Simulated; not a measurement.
# Tb2Si4Mn4, PBE +U: a self-consistent calculation at fixed positions

Program: an electronic-structure code (development build), plane waves with its own PAW datasets. The cell is a known structure type with other elements put in, at an estimated volume. It was generated, and needn't be a real material.

## Input

Lengths are in Å, energies in eV and positions fractional. Keys for the starting density, mixing and convergence are left out.

```yaml
crystal:
  lattice:
    - [0.0, 8.2788833, 0.0]
    - [4.13944165, 0.0, 0.0]
    - [2.06972083, 2.06972083, -4.94349872]
  atoms:
    - { symbol: Tb, position: [0.0, 0.0, 0.0] }
    - { symbol: Tb, position: [0.5, 0.0, 0.0] }
    - { symbol: Si, position: [0.1925, 0.385, 0.23] }
    - { symbol: Si, position: [0.6925, 0.385, 0.23] }
    - { symbol: Si, position: [0.3075, 0.615, 0.77] }
    - { symbol: Si, position: [0.8075, 0.615, 0.77] }
    - { symbol: Mn, position: [0.375, 0.25, 0.5] }
    - { symbol: Mn, position: [0.875, 0.25, 0.5] }
    - { symbol: Mn, position: [0.125, 0.75, 0.5] }
    - { symbol: Mn, position: [0.625, 0.75, 0.5] }
kpoints:
  mp_grid: { grid: [3, 5, 4], shift: [0.0, 0.5, 0.5] }
magnetization:
  spin_polarized: true
scf:
  occupations: { method: fermi_dirac }
hamiltonian:
  pseudopotentials: { kind: paw }
  xc: pbe
  hubbard:
    projectors: all-electron-ortho-atomic
    sites:
      - { species: Mn, l: d, u_eff: 6.37 }
      - { species: Tb, l: f, u_eff: 7.44 }
basis:
  ecutwfc: 420
```

## Result

- Free energy: -38018.4274 eV per cell, -3801.8427 eV per atom (its zero depends on the PAW datasets)
- Energy extrapolated to zero smearing: -38018.3806 eV per cell
- Valence electrons: 114
- k-points at the start of the run: 30
- Spin: collinear
- Total spin moment of the cell: about -4.4 μB

Electrons near each atom are the smooth valence density's integral over a sphere (radii in Å: Tb 1.40, Si 1.40, Mn 1.40). The spheres may overlap, only waves up to 11 Å⁻¹ are summed, and the values aren't ionic charges. The spin moments are the program's own, from other spheres that don't overlap.

| Atom | Electrons | Spin moment, μB |
|---|---|---|
| Tb 1 | 16.76 | 6.19 |
| Tb 2 | 16.76 | 6.19 |
| Si 3 | 3.80 | 0.08 |
| Si 4 | 3.80 | 0.08 |
| Si 5 | 3.80 | 0.08 |
| Si 6 | 3.80 | 0.08 |
| Mn 7 | 14.42 | -4.10 |
| Mn 8 | 14.42 | -4.10 |
| Mn 9 | 14.42 | -4.10 |
| Mn 10 | 14.42 | -4.10 |

Long-wave Fourier components of the smooth valence density, as its integral over the cell times exp(-iG·r), in electrons:

| h k l | d, Å | Re | Im |
|---|---|---|---|
| 0 0 1 | 4.944 | -19.4 | 0.00 |
| 2 0 1 | 3.818 | 21.4 | 0.00 |
| 0 1 0 | 3.818 | 21.4 | 0.00 |
| 0 1 1 | 3.818 | 21.4 | 0.00 |
| 2 0 0 | 3.818 | 21.4 | 0.00 |
| 2 1 1 | 2.927 | -14.0 | 0.00 |
| 2 -1 0 | 2.927 | -14.0 | 0.00 |
| 2 0 2 | 2.578 | 21.6 | 0.00 |
| 0 1 2 | 2.578 | 21.6 | 0.00 |
| 0 1 -1 | 2.578 | 21.6 | 0.00 |
| 2 0 -1 | 2.578 | 21.6 | 0.00 |
| 2 1 2 | 2.519 | 56.5 | 0.00 |
| 2 -1 1 | 2.519 | 56.5 | 0.00 |
| 2 -1 -1 | 2.519 | 56.5 | 0.00 |

This state isn't known to be the ground state. An open f shell has many self-consistent states, and a run often ends in a higher one.
